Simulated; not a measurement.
# SnPrAu, r2SCAN: a self-consistent calculation at fixed positions

Program: an electronic-structure code (development build), plane waves with its own PAW datasets. The cell is a known structure type with other elements put in, at an estimated volume. It was generated, and needn't be a real material.

## Input

Lengths are in Å, energies in eV and positions fractional. Keys for the starting density, mixing and convergence are left out.

```yaml
crystal:
  lattice:
    - [0.0, 3.408142, 3.408142]
    - [3.408142, 0.0, 3.408142]
    - [3.408142, 3.408142, 0.0]
  atoms:
    - { symbol: Sn, position: [0.0, 0.0, 0.0] }
    - { symbol: Pr, position: [0.5, 0.5, 0.5] }
    - { symbol: Au, position: [0.25, 0.25, 0.25] }
kpoints:
  mp_grid: { grid: [5, 5, 5], shift: [0.0, 0.0, 0.0] }
magnetization:
  spin_polarized: false
scf:
  occupations: { method: fermi_dirac, width: 0.0734 }
  lower_state_search: standard
hamiltonian:
  pseudopotentials: { kind: paw }
  xc: r2scan
basis:
  ecutwfc: 500
```

## Result

- Free energy: -26152.0026 eV per cell, -8717.3342 eV per atom (its zero depends on the PAW datasets)
- Energy extrapolated to zero smearing: -26151.8963 eV per cell
- Valence electrons: 46
- k-points at the start of the run: 63 (the crystal's symmetry wasn't imposed)
- Spin: not polarised

Electrons near each atom are the smooth valence density's integral over a sphere (radii in Å: Sn 1.40, Pr 1.40, Au 1.40). The spheres may overlap, only waves up to 11 Å⁻¹ are summed, and the values aren't ionic charges.

| Atom | Electrons |
|---|---|
| Sn 1 | 12.29 |
| Pr 2 | 10.41 |
| Au 3 | 18.02 |

Long-wave Fourier components of the smooth valence density, as the integral over the cell of the density times exp(-iG·r), in electrons:

| h k l | d, Å | Re | Im |
|---|---|---|---|
| 1 1 1 | 3.935 | 2.35 | 14.3 |
| 0 0 1 | 3.935 | 2.35 | -14.3 |
| 0 1 0 | 3.935 | 2.35 | -14.2 |
| 1 0 0 | 3.935 | 2.35 | -14.3 |
| 0 1 1 | 3.408 | 2.61 | -0.01 |
| 1 0 1 | 3.408 | 2.61 | 0.01 |
| 1 1 0 | 3.408 | 2.61 | -0.01 |
| 1 2 1 | 2.410 | 19.6 | 0.00 |
| 2 1 1 | 2.410 | 19.6 | 0.00 |
| 0 1 -1 | 2.410 | 19.6 | 0.00 |
| 1 0 -1 | 2.410 | 19.6 | 0.00 |
| 1 1 2 | 2.410 | 19.6 | 0.00 |
| 1 -1 0 | 2.410 | 19.6 | 0.00 |
| 1 2 2 | 2.055 | 2.75 | -7.24 |

This state isn't known to be the ground state. Spin polarisation was switched off, and a magnetic state may lie much lower.
